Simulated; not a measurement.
# Sn2Ag6, PBE: a self-consistent calculation at fixed positions

Program: an electronic-structure code (development build), plane waves with its own PAW datasets. The cell is a crystal's, with a point defect. It was generated, and needn't be a real material.

## Input

Lengths are in Å, energies in eV and positions fractional. Keys for the starting density, mixing and convergence are left out.

```yaml
crystal:
  lattice:
    - [5.909442, -0.161718, -0.012164]
    - [-0.129532, 4.597253, -0.084699]
    - [-0.010567, -0.091859, 5.229548]
  atoms:
    - { symbol: Sn, position: [0.013355, 0.266728, 0.673318] }
    - { symbol: Ag, position: [0.503402, 0.261744, 0.673171] }
    - { symbol: Ag, position: [0.5006, 0.731558, 0.333964] }
    - { symbol: Ag, position: [0.004406, 0.745534, 0.332682] }
    - { symbol: Ag, position: [0.229966, 0.758623, 0.8166] }
    - { symbol: Ag, position: [0.738471, 0.255476, 0.166664] }
    - { symbol: Sn, position: [0.254947, 0.240548, 0.171491] }
    - { symbol: Ag, position: [0.771264, 0.73648, 0.838293] }
kpoints:
  mp_grid: { grid: [3, 4, 4], shift: [0.0, 0.5, 0.0] }
magnetization:
  spin_polarized: false
scf:
  occupations: { method: fermi_dirac }
  lower_state_search: "off"
hamiltonian:
  pseudopotentials: { kind: paw }
  xc: pbe
basis:
  ecutwfc: 420
```

## Result

- Free energy: -57590.6179 eV per cell, -7198.8272 eV per atom (its zero depends on the PAW datasets)
- Energy extrapolated to zero smearing: -57590.5742 eV per cell
- Valence electrons: 142
- k-points at the start of the run: 24
- Spin: not polarised

Electrons near each atom are the smooth valence density's integral over a sphere (radii in Å: Sn 1.40, Ag 1.40). The spheres may overlap, only waves up to 11 Å⁻¹ are summed, and the values aren't ionic charges.

| Atom | Electrons |
|---|---|
| Sn 1 | 12.41 |
| Ag 2 | 18.14 |
| Ag 3 | 18.13 |
| Ag 4 | 18.17 |
| Ag 5 | 18.23 |
| Ag 6 | 18.15 |
| Sn 7 | 12.37 |
| Ag 8 | 18.16 |

Long-wave Fourier components of the smooth valence density, as its integral over the cell times exp(-iG·r), in electrons:

| h k l | d, Å | Re | Im |
|---|---|---|---|
| 1 0 0 | 5.902 | -2.36 | 4.01 |
| 0 0 1 | 5.227 | -0.39 | 0.90 |
| 0 1 0 | 4.590 | -4.95 | 9.98 |
| 1 0 -1 | 3.924 | -1.62 | 4.70 |
| 1 0 1 | 3.902 | 8.65 | 5.03 |
| 1 -1 0 | 3.725 | -3.41 | -13.0 |
| 1 1 0 | 3.529 | 5.90 | 6.91 |
| 0 1 -1 | 3.512 | 1.82 | -1.14 |
| 0 1 1 | 3.389 | 1.40 | -1.91 |
| 1 -1 1 | 3.071 | 4.86 | 1.22 |
| 1 -1 -1 | 2.997 | -8.06 | -3.96 |
| 1 1 -1 | 2.968 | 5.41 | 3.21 |
| 2 0 0 | 2.951 | 0.85 | -3.79 |
| 1 1 1 | 2.884 | -4.59 | -5.65 |

This state isn't known to be the ground state.
